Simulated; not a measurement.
# LuFe2O4, r2SCAN +U: a self-consistent calculation at fixed positions

Program: an electronic-structure code (development build), plane waves with its own PAW datasets. The cell is strained, with displaced atoms. It was generated, and needn't be a real material. It carries a charge of +1 e.

## Input

Lengths are in Å, energies in eV and positions fractional. Keys for the starting density, mixing and convergence are left out.

```yaml
crystal:
  lattice:
    - [3.364962, 0.01894, 0.011947]
    - [-1.666079, 2.924865, -0.03839]
    - [0.018325, -2.047897, 8.424403]
  atoms:
    - { symbol: Lu, position: [0.983907, 0.006145, 0.007685] }
    - { symbol: Fe, position: [0.155845, 0.435511, 0.641067] }
    - { symbol: Fe, position: [0.773234, 0.541148, 0.349204] }
    - { symbol: O, position: [0.131561, 0.277788, 0.371998] }
    - { symbol: O, position: [0.842916, 0.768414, 0.625116] }
    - { symbol: O, position: [0.305322, 0.583367, 0.895577] }
    - { symbol: O, position: [0.694707, 0.427042, 0.139454] }
kpoints:
  mp_grid: { grid: [6, 6, 2], shift: [0.5, 0.5, 0.5] }
magnetization:
  spin_polarized: true
scf:
  occupations: { method: fermi_dirac }
hamiltonian:
  pseudopotentials: { kind: paw }
  xc: r2scan
  hubbard:
    projectors: all-electron-ortho-atomic
    sites:
      - { species: Fe, l: d, u_eff: 5.15 }
      - { species: O, l: p, u_eff: 4.29 }
total_charge: 1
basis:
  ecutwfc: 500
```

## Result

- Free energy: -25998.1755 eV per cell, -3714.0251 eV per atom (its zero depends on the PAW datasets)
- Energy extrapolated to zero smearing: -25998.1748 eV per cell
- Valence electrons: 80
- k-points at the start of the run: 36
- Spin: collinear
- Total spin moment of the cell: about 10.0 μB

Electrons near each atom are the smooth valence density's integral over a sphere (radii in Å: Lu 1.40, Fe 1.40, O 0.95). The spheres may overlap, only waves up to 11 Å⁻¹ are summed, and the values aren't ionic charges. The spin moments are the program's own, from other spheres that don't overlap.

| Atom | Electrons | Spin moment, μB |
|---|---|---|
| Lu 1 | 23.06 | 0.02 |
| Fe 2 | 15.26 | 4.09 |
| Fe 3 | 15.97 | 3.90 |
| O 4 | 5.85 | 0.26 |
| O 5 | 5.83 | 0.24 |
| O 6 | 5.82 | 0.14 |
| O 7 | 5.90 | 0.20 |

Long-wave Fourier components of the smooth valence density, as the integral over the cell of the density times exp(-iG·r), in electrons:

| h k l | d, Å | Re | Im |
|---|---|---|---|
| 0 0 1 | 8.401 | 5.52 | -2.72 |
| 0 0 2 | 4.201 | 13.5 | -2.36 |
| 0 1 -1 | 2.921 | 27.7 | -0.84 |
| 1 0 0 | 2.912 | 27.0 | 3.90 |
| 1 -1 0 | 2.880 | 21.3 | 3.70 |
| 1 0 -1 | 2.860 | -10.6 | -2.25 |
| 0 1 0 | 2.844 | -11.8 | -1.82 |
| 1 -1 1 | 2.841 | -7.43 | -1.05 |
| 0 0 3 | 2.800 | 36.6 | 1.47 |
| 0 1 -2 | 2.682 | 22.9 | 3.19 |
| 1 0 1 | 2.654 | 21.4 | 2.38 |
| 1 -1 -1 | 2.621 | 28.8 | 3.83 |
| 1 0 -2 | 2.540 | 17.1 | 3.52 |
| 1 -1 2 | 2.536 | 21.4 | 4.98 |

This state isn't known to be the ground state.
